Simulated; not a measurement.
# Zr8O16, PBE +U: a self-consistent calculation at fixed positions

Program: an electronic-structure code (development build), plane waves with its own PAW datasets. The cell is a crystal's, with a point defect. It was generated, and needn't be a real material.

## Input

Lengths are in Å, energies in eV and positions fractional. Keys for the starting density, mixing and convergence are left out.

```yaml
crystal:
  lattice:
    - [0.0, 5.06723522, 5.06723522]
    - [5.06723522, 0.0, 5.06723522]
    - [5.06723522, 5.06723522, 0.0]
  atoms:
    - { symbol: Zr, position: [0.00461436, 0.00461436, 0.00461436] }
    - { symbol: Zr, position: [0.00461436, 0.00461436, 0.486156919] }
    - { symbol: Zr, position: [0.00461436, 0.486156919, 0.00461436] }
    - { symbol: Zr, position: [0.0, 0.5, 0.5] }
    - { symbol: Zr, position: [0.486156919, 0.00461436, 0.00461436] }
    - { symbol: Zr, position: [0.5, 0.0, 0.5] }
    - { symbol: Zr, position: [0.5, 0.5, 0.0] }
    - { symbol: Zr, position: [0.5, 0.5, 0.5] }
    - { symbol: O, position: [0.125, 0.125, 0.125] }
    - { symbol: O, position: [0.125, 0.125, 0.625] }
    - { symbol: O, position: [0.125, 0.625, 0.125] }
    - { symbol: O, position: [0.125, 0.625, 0.625] }
    - { symbol: O, position: [0.625, 0.125, 0.125] }
    - { symbol: O, position: [0.625, 0.125, 0.625] }
    - { symbol: O, position: [0.625, 0.625, 0.125] }
    - { symbol: O, position: [0.625, 0.625, 0.625] }
    - { symbol: O, position: [0.375, 0.375, 0.375] }
    - { symbol: O, position: [0.375, 0.375, 0.875] }
    - { symbol: O, position: [0.375, 0.875, 0.375] }
    - { symbol: O, position: [0.375, 0.875, 0.875] }
    - { symbol: O, position: [0.875, 0.375, 0.375] }
    - { symbol: O, position: [0.875, 0.375, 0.875] }
    - { symbol: O, position: [0.875, 0.875, 0.375] }
    - { symbol: O, position: [0.875, 0.875, 0.875], spin: 1.0 }
kpoints:
  mp_grid: { grid: [3, 3, 3], shift: [0.0, 0.0, 0.0] }
magnetization:
  spin_polarized: true
scf:
  occupations: { method: fermi_dirac }
hamiltonian:
  pseudopotentials: { kind: paw }
  xc: pbe
  hubbard:
    projectors: all-electron-ortho-atomic
    sites: [{ species: O, l: p, u_eff: 5.27 }]
basis:
  ecutwfc: 420
total_charge: 1
```

## Result

- Free energy: -42567.2173 eV per cell, -1773.6341 eV per atom (its zero depends on the PAW datasets)
- Energy extrapolated to zero smearing: -42567.2050 eV per cell
- Valence electrons: 191
- k-points at the start of the run: 14 (the crystal's symmetry wasn't imposed)
- Spin: collinear
- Total spin moment of the cell: about 1.0 μB

Electrons near each atom are the smooth valence density's integral over a sphere (radii in Å: Zr 1.40, O 0.95). The spheres may overlap, only waves up to 11 Å⁻¹ are summed, and the values aren't ionic charges. The spin moments are the program's own, from other spheres that don't overlap.

| Atom | Electrons | Spin moment, μB |
|---|---|---|
| Zr 1 | 10.08 | -0.01 |
| Zr 2 | 10.08 | -0.01 |
| Zr 3 | 10.08 | -0.01 |
| Zr 4 | 10.05 | 0.00 |
| Zr 5 | 10.08 | -0.01 |
| Zr 6 | 10.05 | 0.00 |
| Zr 7 | 10.05 | 0.00 |
| Zr 8 | 10.05 | 0.00 |
| O 9 | 5.94 | 0.02 |
| O 10 | 5.86 | 0.00 |
| O 11 | 5.86 | 0.00 |
| O 12 | 5.83 | 0.13 |
| O 13 | 5.83 | 0.13 |
| O 14 | 5.86 | 0.00 |
| O 15 | 5.86 | 0.00 |
| O 16 | 5.87 | 0.00 |
| O 17 | 5.86 | 0.04 |
| O 18 | 5.88 | 0.00 |
| O 19 | 5.88 | 0.00 |
| O 20 | 5.88 | 0.01 |
| O 21 | 5.88 | 0.01 |
| O 22 | 5.88 | 0.00 |
| O 23 | 5.88 | 0.00 |
| O 24 | 5.64 | 0.63 |

Long-wave Fourier components of the smooth valence density, as its integral over the cell times exp(-iG·r), in electrons:

| h k l | d, Å | Re | Im |
|---|---|---|---|
| 0 0 1 | 5.851 | -0.11 | -1.68 |
| 0 1 0 | 5.851 | -0.11 | -1.68 |
| 1 0 0 | 5.851 | -0.11 | -1.68 |
| 1 1 1 | 5.851 | 0.11 | -1.68 |
| 0 1 1 | 5.067 | 0.00 | -2.02 |
| 1 0 1 | 5.067 | 0.00 | -2.19 |
| 1 1 0 | 5.067 | 0.00 | -2.19 |
| 0 1 -1 | 3.583 | -0.25 | 0.00 |
| 1 0 -1 | 3.583 | -0.05 | 0.00 |
| 1 1 2 | 3.583 | 0.05 | 0.00 |
| 1 -1 0 | 3.583 | -0.05 | 0.00 |
| 1 2 1 | 3.583 | 0.05 | 0.00 |
| 2 1 1 | 3.583 | 0.25 | 0.00 |
| 0 1 2 | 3.056 | 0.00 | -0.41 |

This state isn't known to be the ground state.
